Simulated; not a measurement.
# TmH2, a composed functional: a self-consistent calculation at fixed positions

Program: an electronic-structure code (development build), plane waves with its own PAW datasets. The cell is strained, with displaced atoms. It was generated, and needn't be a real material.

## Input

Lengths are in Å, energies in eV and positions fractional. Keys for the starting density, mixing and convergence are left out.

```yaml
crystal:
  lattice:
    - [0.004161, 2.57831, 2.579638]
    - [2.618341, -0.023334, 2.607134]
    - [2.621612, 2.609077, -0.026606]
  atoms:
    - { symbol: Tm, position: [0.947521, 0.071568, 0.99433] }
    - { symbol: H, position: [0.294857, 0.211516, 0.25618] }
    - { symbol: H, position: [0.659442, 0.705515, 0.866075] }
kpoints:
  mp_grid: { grid: [6, 6, 6], shift: [0.0, 0.0, 0.5] }
magnetization:
  spin_polarized: false
scf:
  occupations: { method: fermi_dirac }
  lower_state_search: "off"
hamiltonian:
  pseudopotentials: { kind: paw }
  xc:
    exchange: { pbe: { weight: 1.0, kappa: 1.066, mu: 0.1908 } }
    correlation: lyp
basis:
  ecutwfc: 420
```

## Result

- Free energy: -12900.6578 eV per cell, -4300.2193 eV per atom (its zero depends on the PAW datasets)
- Energy extrapolated to zero smearing: -12900.4762 eV per cell
- Valence electrons: 25
- k-points at the start of the run: 108
- Spin: not polarised

Electrons near each atom are the smooth valence density's integral over a sphere (radii in Å: Tm 1.40, H 0.66). The spheres may overlap, only waves up to 11 Å⁻¹ are summed, and the values aren't ionic charges.

| Atom | Electrons |
|---|---|
| Tm 1 | 21.00 |
| H 2 | 0.73 |
| H 3 | 0.73 |

Long-wave Fourier components of the smooth valence density, as its integral over the cell times exp(-iG·r), in electrons:

| h k l | d, Å | Re | Im |
|---|---|---|---|
| 0 0 1 | 3.037 | 16.4 | 0.35 |
| 0 1 0 | 3.032 | 14.3 | -6.89 |
| 1 1 1 | 2.996 | 15.9 | -1.32 |
| 1 0 0 | 2.990 | 14.3 | 5.00 |
| 0 1 1 | 2.618 | 11.9 | -5.67 |
| 1 1 0 | 2.606 | 13.2 | -2.28 |
| 1 0 1 | 2.605 | 12.1 | 5.54 |
| 0 1 -1 | 1.862 | 10.3 | -4.55 |
| 1 1 2 | 1.849 | 11.6 | -0.83 |
| 1 2 1 | 1.847 | 10.1 | -5.22 |
| 1 0 -1 | 1.847 | 10.9 | 3.44 |
| 1 -1 0 | 1.844 | 8.46 | 7.43 |
| 2 1 1 | 1.824 | 11.0 | 2.69 |
| 1 0 2 | 1.582 | 7.99 | 3.52 |

This state isn't known to be the ground state.
